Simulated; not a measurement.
# Fe2As2, PBEsol +U: a self-consistent calculation at fixed positions

Program: an electronic-structure code (development build), plane waves with its own PAW datasets. The cell is a known structure type with other elements put in, at an estimated volume. It was generated, and needn't be a real material.

## Input

Lengths are in Å, energies in eV and positions fractional. Keys for the starting density, mixing and convergence are left out.

```yaml
crystal:
  lattice:
    - [5.17583727, 2.58791864, 2.58791864]
    - [2.58791864, 5.17583727, 2.58791864]
    - [2.58791864, 2.58791864, 5.17583727]
  atoms:
    - { symbol: Fe, position: [0.0, 0.0, 0.0], spin: 5.0 }
    - { symbol: Fe, position: [0.5, 0.5, 0.5], spin: 5.0 }
    - { symbol: As, position: [0.25, 0.25, 0.25] }
    - { symbol: As, position: [0.75, 0.75, 0.75] }
kpoints:
  mp_grid: { grid: [6, 6, 6], shift: [0.5, 0.5, 0.5] }
magnetization:
  spin_polarized: true
scf:
  occupations: { method: fermi_dirac }
hamiltonian:
  pseudopotentials: { kind: paw }
  xc: pbesol
  hubbard:
    projectors: all-electron-ortho-atomic
    sites: [{ species: Fe, l: d, u_eff: 4.49 }]
basis:
  ecutwfc: 420
```

## Result

- Free energy: -18518.3055 eV per cell, -4629.5764 eV per atom (its zero depends on the PAW datasets)
- Energy extrapolated to zero smearing: -18518.2851 eV per cell
- Valence electrons: 62
- k-points at the start of the run: 108 (the crystal's symmetry wasn't imposed)
- Spin: collinear
- Total spin moment of the cell: about 6.2 μB

Electrons near each atom are the smooth valence density's integral over a sphere (radii in Å: Fe 1.40, As 1.40). The spheres may overlap, only waves up to 11 Å⁻¹ are summed, and the values aren't ionic charges. The spin moments are the program's own, from other spheres that don't overlap.

| Atom | Electrons | Spin moment, μB |
|---|---|---|
| Fe 1 | 15.32 | 3.24 |
| Fe 2 | 15.32 | 3.24 |
| As 3 | 14.16 | -0.18 |
| As 4 | 14.16 | -0.18 |

Long-wave Fourier components of the smooth valence density, as its integral over the cell times exp(-iG·r), in electrons:

| h k l | d, Å | Re | Im |
|---|---|---|---|
| 0 0 1 | 3.121 | -0.07 | 0.00 |
| 0 1 0 | 3.121 | 0.07 | 0.00 |
| 2 2 2 | 2.988 | 2.56 | 0.00 |
| 0 1 1 | 2.988 | 2.56 | 0.00 |
| 1 1 0 | 2.988 | 2.57 | 0.00 |
| 1 0 1 | 2.988 | 2.57 | 0.00 |
| 1 1 2 | 2.588 | 38.7 | 0.00 |
| 1 2 1 | 2.588 | 38.7 | 0.00 |
| 2 1 1 | 2.588 | 38.6 | 0.00 |
| 2 2 3 | 1.992 | -0.19 | 0.00 |
| 2 3 2 | 1.992 | 0.19 | 0.00 |
| 2 3 3 | 1.830 | 28.3 | 0.00 |
| 3 2 3 | 1.830 | 28.3 | 0.00 |
| 3 3 2 | 1.830 | 28.3 | 0.00 |

This state isn't known to be the ground state.
